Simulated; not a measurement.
# NaOCN, a composed functional: a self-consistent calculation at fixed positions

Program: an electronic-structure code (development build), plane waves with its own PAW datasets. The cell is strained, with displaced atoms. It was generated, and needn't be a real material.

## Input

Lengths are in Å, energies in eV and positions fractional. Keys for the starting density, mixing and convergence are left out.

```yaml
crystal:
  lattice:
    - [1.253434, -3.445499, 0.023847]
    - [0.052281, 1.970924, -3.223366]
    - [4.315351, 3.363856, -0.168557]
  atoms:
    - { symbol: Na, position: [0.468496, 0.485, 0.478804] }
    - { symbol: O, position: [0.933201, 0.110538, 0.758] }
    - { symbol: C, position: [0.999773, 0.009748, 0.991126] }
    - { symbol: "N", position: [0.083932, 0.908554, 0.250454] }
kpoints:
  mp_grid: { grid: [6, 6, 4], shift: [0.0, 0.0, 0.5] }
magnetization:
  spin_polarized: false
scf:
  occupations: { method: fermi_dirac }
  lower_state_search: "off"
hamiltonian:
  pseudopotentials: { kind: paw }
  xc: { exchange: { b88: 0.67, pbe: 0.33 }, correlation: pbesol }
basis:
  ecutwfc: 420
```

## Result

- Free energy: -2697.8684 eV per cell, -674.4671 eV per atom (its zero depends on the PAW datasets)
- Energy extrapolated to zero smearing: -2697.8684 eV per cell
- Valence electrons: 24
- k-points at the start of the run: 72
- Spin: not polarised

Electrons near each atom are the smooth valence density's integral over a sphere (radii in Å: Na 1.40, O 0.95, C 1.06, N 1.02). The spheres may overlap, only waves up to 11 Å⁻¹ are summed, and the values aren't ionic charges.

| Atom | Electrons |
|---|---|
| Na 1 | 8.31 |
| O 2 | 6.05 |
| C 3 | 5.32 |
| N 4 | 5.08 |

Long-wave Fourier components of the smooth valence density, as its integral over the cell times exp(-iG·r), in electrons:

| h k l | d, Å | Re | Im |
|---|---|---|---|
| 0 0 1 | 5.044 | -4.44 | -0.06 |
| 0 1 0 | 3.188 | 2.02 | -1.76 |
| 1 0 0 | 3.151 | 2.85 | -1.28 |
| 1 -1 -1 | 3.137 | 2.81 | 0.04 |
| 0 1 1 | 3.061 | 13.6 | 1.86 |
| 1 -1 0 | 2.965 | 12.1 | 1.73 |
| 1 0 -1 | 2.893 | 12.2 | -0.67 |
| 0 0 2 | 2.522 | 0.76 | 2.08 |
| 1 0 1 | 2.496 | 4.61 | 3.24 |
| 1 -1 -2 | 2.439 | 4.99 | -2.15 |
| 0 1 -1 | 2.435 | 3.84 | -1.12 |
| 0 1 2 | 2.272 | -8.65 | -0.83 |
| 1 -1 1 | 2.211 | -9.39 | -0.62 |
| 1 0 -2 | 2.147 | -9.20 | -0.25 |

This state isn't known to be the ground state.
